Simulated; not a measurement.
# La2Au4, a composed functional: a self-consistent calculation at fixed positions

Program: an electronic-structure code (development build), plane waves with its own PAW datasets. The cell is a known structure type with other elements put in, at an estimated volume, with no exact symmetry. It was generated, and needn't be a real material.

## Input

Lengths are in Å, energies in eV and positions fractional. Keys for the starting density, mixing and convergence are left out.

```yaml
crystal:
  lattice:
    - [-0.01682806, 4.03483127, 4.08081863]
    - [4.06870665, 0.08369975, 3.98029183]
    - [4.16850563, 4.03410346, -0.01610024]
  atoms:
    - { symbol: La, position: [0.007094, 0.010453, 0.015428] }
    - { symbol: La, position: [0.198943, 0.238307, 0.309729] }
    - { symbol: Au, position: [0.601257, 0.665932, 0.593017] }
    - { symbol: Au, position: [0.127397, 0.607402, 0.651719] }
    - { symbol: Au, position: [0.63408, 0.617709, 0.13498] }
    - { symbol: Au, position: [0.601823, 0.127678, 0.639923] }
kpoints:
  mp_grid: { grid: [4, 4, 4], shift: [0.0, 0.5, 0.5] }
magnetization:
  spin_polarized: false
scf:
  occupations: { method: cold, width: 0.0432 }
  lower_state_search: "off"
hamiltonian:
  pseudopotentials: { kind: paw }
  xc: { exchange: b88, correlation: lyp }
basis:
  ecutwfc: 420
```

## Result

- Free energy: -65244.7344 eV per cell, -10874.1224 eV per atom (its zero depends on the PAW datasets)
- Energy extrapolated to zero smearing: -65244.7336 eV per cell
- Valence electrons: 98
- k-points at the start of the run: 32
- Spin: not polarised

Electrons near each atom are the smooth valence density's integral over a sphere (radii in Å: La 1.40, Au 1.40). The spheres may overlap, only waves up to 11 Å⁻¹ are summed, and the values aren't ionic charges.

| Atom | Electrons |
|---|---|
| La 1 | 8.27 |
| La 2 | 8.30 |
| Au 3 | 17.97 |
| Au 4 | 17.96 |
| Au 5 | 17.95 |
| Au 6 | 17.96 |

Long-wave Fourier components of the smooth valence density, as its integral over the cell times exp(-iG·r), in electrons:

| h k l | d, Å | Re | Im |
|---|---|---|---|
| 1 0 0 | 4.723 | -15.2 | 12.0 |
| 0 0 1 | 4.720 | -17.2 | 14.4 |
| 1 1 1 | 4.699 | -17.5 | -14.2 |
| 0 1 0 | 4.569 | -13.1 | 14.9 |
| 0 1 1 | 4.125 | 0.37 | 0.80 |
| 1 1 0 | 4.037 | -4.57 | -3.12 |
| 1 0 1 | 3.991 | 9.95 | 0.03 |
| 1 0 -1 | 2.928 | 6.45 | 2.95 |
| 1 1 2 | 2.899 | 7.20 | -7.56 |
| 2 1 1 | 2.869 | 7.08 | -0.86 |
| 1 2 1 | 2.844 | 7.14 | 1.16 |
| 1 -1 0 | 2.839 | 6.35 | 3.82 |
| 0 1 -1 | 2.808 | 5.15 | -2.27 |
| 0 1 2 | 2.505 | 17.8 | 15.4 |

This state isn't known to be the ground state.
